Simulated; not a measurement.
# HHf, r2SCAN: a self-consistent calculation at fixed positions

Program: an electronic-structure code (development build), plane waves with its own PAW datasets. The cell is a known structure type with other elements put in, then strained and with its atoms displaced. It was generated, and needn't be a real material.

## Input

Lengths are in Å, energies in eV and positions fractional. Keys for the starting density, mixing and convergence are left out.

```yaml
crystal:
  lattice:
    - [-0.033335, 2.303355, 2.249569]
    - [2.26607, -0.009084, 2.225318]
    - [2.244926, 2.257959, 0.012061]
  atoms:
    - { symbol: H, position: [0.978167, 0.992354, 0.999403] }
    - { symbol: Hf, position: [0.496796, 0.500084, 0.531347] }
kpoints:
  mp_grid: { grid: [7, 7, 7], shift: [0.5, 0.5, 0.5] }
magnetization:
  spin_polarized: false
scf:
  occupations: { method: cold, width: 0.0108 }
  lower_state_search: "off"
hamiltonian:
  pseudopotentials: { kind: paw }
  xc: r2scan
basis:
  ecutwfc: 500
```

## Result

- Free energy: -15749.5057 eV per cell, -7874.7529 eV per atom (its zero depends on the PAW datasets)
- Energy extrapolated to zero smearing: -15749.5057 eV per cell
- Valence electrons: 27
- k-points at the start of the run: 172
- Spin: not polarised

Electrons near each atom are the smooth valence density's integral over a sphere (radii in Å: H 0.66, Hf 1.40). The spheres may overlap, only waves up to 11 Å⁻¹ are summed, and the values aren't ionic charges.

| Atom | Electrons |
|---|---|
| H 1 | 0.67 |
| Hf 2 | 24.07 |

Long-wave Fourier components of the smooth valence density, as its integral over the cell times exp(-iG·r), in electrons:

| h k l | d, Å | Re | Im |
|---|---|---|---|
| 1 0 0 | 2.652 | -15.3 | -0.23 |
| 0 1 0 | 2.614 | -15.1 | 0.04 |
| 1 1 1 | 2.601 | -14.9 | 2.90 |
| 0 0 1 | 2.583 | -14.7 | 3.06 |
| 1 0 1 | 2.284 | 14.2 | -2.36 |
| 0 1 1 | 2.272 | 14.0 | -2.67 |
| 1 1 0 | 2.231 | 14.1 | 0.37 |
| 1 -1 0 | 1.630 | 9.50 | 0.22 |
| 2 1 1 | 1.609 | 9.15 | -1.31 |
| 1 0 -1 | 1.596 | 8.94 | 1.95 |
| 1 1 2 | 1.592 | 8.48 | -3.16 |
| 1 2 1 | 1.588 | 8.93 | -1.48 |
| 0 1 -1 | 1.584 | 8.85 | 1.72 |
| 2 0 1 | 1.390 | -6.37 | 1.09 |

This state isn't known to be the ground state.
